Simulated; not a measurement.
# Ba2O6CuSc, PBE: a self-consistent calculation at fixed positions

Program: an electronic-structure code (development build), plane waves with its own PAW datasets. The cell is a known structure type with other elements put in, then strained and with its atoms displaced. It was generated, and needn't be a real material.

## Input

Lengths are in Å, energies in eV and positions fractional. Keys for the starting density, mixing and convergence are left out.

```yaml
crystal:
  lattice:
    - [-0.071518, 4.111666, 4.05899]
    - [4.060651, -0.033937, 4.02141]
    - [4.061986, 4.075421, -0.035272]
  atoms:
    - { symbol: Ba, position: [0.275689, 0.27436, 0.251189] }
    - { symbol: Ba, position: [0.730874, 0.730344, 0.785497] }
    - { symbol: O, position: [0.748033, 0.251915, 0.250005] }
    - { symbol: O, position: [0.269859, 0.749852, 0.259971] }
    - { symbol: O, position: [0.258139, 0.769448, 0.727558] }
    - { symbol: O, position: [0.784159, 0.277584, 0.725582] }
    - { symbol: O, position: [0.246191, 0.229742, 0.784046] }
    - { symbol: O, position: [0.768727, 0.705081, 0.265598] }
    - { symbol: Cu, position: [0.002683, 0.968313, 0.016062] }
    - { symbol: Sc, position: [0.494165, 0.509357, 0.474727] }
kpoints:
  mp_grid: { grid: [4, 4, 4], shift: [0.0, 0.5, 0.0] }
magnetization:
  spin_polarized: false
scf:
  occupations: { method: fermi_dirac }
  lower_state_search: "off"
hamiltonian:
  pseudopotentials: { kind: paw }
  xc: pbe
basis:
  ecutwfc: 420
```

## Result

- Free energy: -24068.4269 eV per cell, -2406.8427 eV per atom (its zero depends on the PAW datasets)
- Energy extrapolated to zero smearing: -24068.2853 eV per cell
- Valence electrons: 86
- k-points at the start of the run: 32
- Spin: not polarised

Electrons near each atom are the smooth valence density's integral over a sphere (radii in Å: Ba 1.40, O 0.95, Cu 1.40, Sc 1.40). The spheres may overlap, only waves up to 11 Å⁻¹ are summed, and the values aren't ionic charges.

| Atom | Electrons |
|---|---|
| Ba 1 | 7.42 |
| Ba 2 | 7.41 |
| O 3 | 5.59 |
| O 4 | 5.69 |
| O 5 | 5.56 |
| O 6 | 5.50 |
| O 7 | 5.52 |
| O 8 | 5.62 |
| Cu 9 | 18.71 |
| Sc 10 | 10.79 |

Long-wave Fourier components of the smooth valence density, as its integral over the cell times exp(-iG·r), in electrons:

| h k l | d, Å | Re | Im |
|---|---|---|---|
| 1 0 0 | 4.777 | 7.37 | -0.68 |
| 0 0 1 | 4.721 | 8.23 | -3.41 |
| 0 1 0 | 4.718 | 5.02 | 3.69 |
| 1 1 1 | 4.667 | 10.0 | -0.22 |
| 1 0 1 | 4.110 | 23.1 | 0.85 |
| 0 1 1 | 4.096 | 23.3 | 3.82 |
| 1 1 0 | 4.057 | 23.2 | -2.06 |
| 1 -1 0 | 2.926 | 17.4 | -4.33 |
| 1 0 -1 | 2.909 | 17.6 | -1.00 |
| 2 1 1 | 2.888 | 18.0 | 4.29 |
| 0 1 -1 | 2.887 | 17.5 | 0.28 |
| 1 1 2 | 2.877 | 17.3 | -0.48 |
| 1 2 1 | 2.857 | 16.6 | -0.18 |
| 1 -1 -1 | 2.493 | 10.6 | -1.39 |

This state isn't known to be the ground state.
